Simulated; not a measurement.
# Ba3As4Li4, a composed functional: a self-consistent calculation at fixed positions

Program: an electronic-structure code (development build), plane waves with its own PAW datasets. The cell is a crystal's, with a point defect. It was generated, and needn't be a real material.

## Input

Lengths are in Å, energies in eV and positions fractional. Keys for the starting density, mixing and convergence are left out.

```yaml
crystal:
  lattice:
    - [-0.113154, 7.381036, 0.175114]
    - [4.622978, -0.074191, -0.158382]
    - [2.518294, 3.46249, -7.665535]
  atoms:
    - { symbol: Ba, position: [0.003591, 0.015898, 0.997253] }
    - { symbol: As, position: [0.635809, 0.117694, 0.737557] }
    - { symbol: Ba, position: [0.334912, 0.881744, 0.255268] }
    - { symbol: As, position: [0.66726, 0.481073, 0.015756] }
    - { symbol: As, position: [0.335147, 0.523947, 0.988533] }
    - { symbol: As, position: [0.188662, 0.173902, 0.595714] }
    - { symbol: Ba, position: [0.794056, 0.774743, 0.425119] }
    - { symbol: Li, position: [0.637387, 0.341519, 0.335532] }
    - { symbol: Li, position: [0.044617, 0.308907, 0.340816] }
    - { symbol: Li, position: [0.379701, 0.717962, 0.61793] }
    - { symbol: Li, position: [0.96424, 0.700841, 0.650414] }
kpoints:
  mp_grid: { grid: [3, 4, 3], shift: [0.5, 0.5, 0.5] }
magnetization:
  spin_polarized: false
scf:
  occupations: { method: fermi_dirac }
  lower_state_search: "off"
hamiltonian:
  pseudopotentials: { kind: paw }
  xc: { exchange: { rpw86: 0.2, rpbe: 0.8 }, correlation: lyp }
basis:
  ecutwfc: 420
```

## Result

- Free energy: -38182.4251 eV per cell, -3471.1296 eV per atom (its zero depends on the PAW datasets)
- Energy extrapolated to zero smearing: -38182.3245 eV per cell
- Valence electrons: 102
- k-points at the start of the run: 18
- Spin: not polarised

Electrons near each atom are the smooth valence density's integral over a sphere (radii in Å: Ba 1.40, As 1.40, Li 1.40). The spheres may overlap, only waves up to 11 Å⁻¹ are summed, and the values aren't ionic charges.

| Atom | Electrons |
|---|---|
| Ba 1 | 7.44 |
| As 2 | 13.76 |
| Ba 3 | 7.48 |
| As 4 | 13.99 |
| As 5 | 14.02 |
| As 6 | 14.04 |
| Ba 7 | 7.57 |
| Li 8 | 2.76 |
| Li 9 | 2.81 |
| Li 10 | 2.64 |
| Li 11 | 2.72 |

Long-wave Fourier components of the smooth valence density, as the integral over the cell of the density times exp(-iG·r), in electrons:

| h k l | d, Å | Re | Im |
|---|---|---|---|
| 0 0 1 | 7.654 | 9.49 | 9.17 |
| 1 0 0 | 6.767 | -10.3 | -1.67 |
| 1 0 1 | 6.523 | -14.4 | 0.95 |
| 0 1 1 | 4.502 | -8.96 | 12.6 |
| 0 1 0 | 4.337 | -1.89 | -9.72 |
| 1 0 -1 | 4.291 | -9.74 | 7.05 |
| 1 0 2 | 4.106 | -5.72 | -7.49 |
| 1 -1 0 | 3.962 | 12.2 | -1.64 |
| 1 1 1 | 3.861 | 14.4 | 0.94 |
| 0 0 2 | 3.827 | 16.1 | -9.34 |
| 2 0 1 | 3.686 | 16.4 | 3.24 |
| 1 -1 -1 | 3.645 | 5.67 | 4.14 |
| 0 1 2 | 3.543 | -33.1 | -0.79 |
| 1 1 2 | 3.492 | 3.06 | -5.98 |

This state isn't known to be the ground state.
